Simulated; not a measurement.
# O8Ag2Na2, PBE: a self-consistent calculation at fixed positions

Program: an electronic-structure code (development build), plane waves with its own PAW datasets. The cell is a known structure type with other elements put in, then strained and with its atoms displaced. It was generated, and needn't be a real material.

## Input

Lengths are in Å, energies in eV and positions fractional. Keys for the starting density, mixing and convergence are left out.

```yaml
crystal:
  lattice:
    - [0.003428, 5.301067, -0.007109]
    - [5.293073, 0.003428, -0.013516]
    - [2.661132, 2.659022, -5.03617]
  atoms:
    - { symbol: O, position: [0.803545, 0.314683, 0.73122] }
    - { symbol: O, position: [0.300034, 0.432049, 0.721146] }
    - { symbol: O, position: [0.46526, 0.961663, 0.736034] }
    - { symbol: O, position: [0.980298, 0.831369, 0.748417] }
    - { symbol: O, position: [0.71034, 0.518271, 0.275001] }
    - { symbol: O, position: [0.198403, 0.691136, 0.267202] }
    - { symbol: O, position: [0.013081, 0.219696, 0.252471] }
    - { symbol: O, position: [0.565145, 0.037814, 0.256448] }
    - { symbol: Ag, position: [0.528324, 0.011953, 0.962056] }
    - { symbol: Ag, position: [0.018927, 0.506701, 0.993365] }
    - { symbol: Na, position: [0.242757, 0.240909, 0.502427] }
    - { symbol: Na, position: [0.746737, 0.795341, 0.499098] }
kpoints:
  mp_grid: { grid: [4, 4, 4], shift: [0.5, 0.5, 0.5] }
magnetization:
  spin_polarized: false
scf:
  occupations: { method: fermi_dirac }
  lower_state_search: "off"
hamiltonian:
  pseudopotentials: { kind: paw }
  xc: pbe
basis:
  ecutwfc: 420
```

## Result

- Free energy: -22665.8275 eV per cell, -1888.8190 eV per atom (its zero depends on the PAW datasets)
- Energy extrapolated to zero smearing: -22665.5106 eV per cell
- Valence electrons: 104
- k-points at the start of the run: 32
- Spin: not polarised

Electrons near each atom are the smooth valence density's integral over a sphere (radii in Å: O 0.95, Ag 1.40, Na 1.40). The spheres may overlap, only waves up to 11 Å⁻¹ are summed, and the values aren't ionic charges.

| Atom | Electrons |
|---|---|
| O 1 | 5.56 |
| O 2 | 5.43 |
| O 3 | 5.63 |
| O 4 | 5.52 |
| O 5 | 5.43 |
| O 6 | 5.38 |
| O 7 | 5.65 |
| O 8 | 5.40 |
| Ag 9 | 19.40 |
| Ag 10 | 19.61 |
| Na 11 | 8.78 |
| Na 12 | 8.72 |

Long-wave Fourier components of the smooth valence density, as its integral over the cell times exp(-iG·r), in electrons:

| h k l | d, Å | Re | Im |
|---|---|---|---|
| 0 0 1 | 5.026 | 11.7 | 4.49 |
| 1 0 1 | 4.694 | 2.83 | -2.59 |
| 0 1 1 | 4.693 | -1.01 | 4.98 |
| 1 0 0 | 4.684 | 1.32 | 2.13 |
| 0 1 0 | 4.673 | 2.41 | -2.86 |
| 1 1 1 | 3.748 | -21.6 | 0.19 |
| 1 -1 0 | 3.743 | -24.1 | 5.26 |
| 1 1 2 | 3.013 | -37.7 | -0.12 |
| 1 -1 -1 | 3.005 | -38.0 | 0.86 |
| 1 -1 1 | 2.999 | -35.2 | -0.38 |
| 1 1 0 | 2.997 | -35.8 | 6.41 |
| 0 1 2 | 2.838 | -1.41 | 5.18 |
| 1 0 2 | 2.836 | -1.69 | -4.40 |
| 1 0 -1 | 2.829 | -0.69 | 3.38 |

This state isn't known to be the ground state.
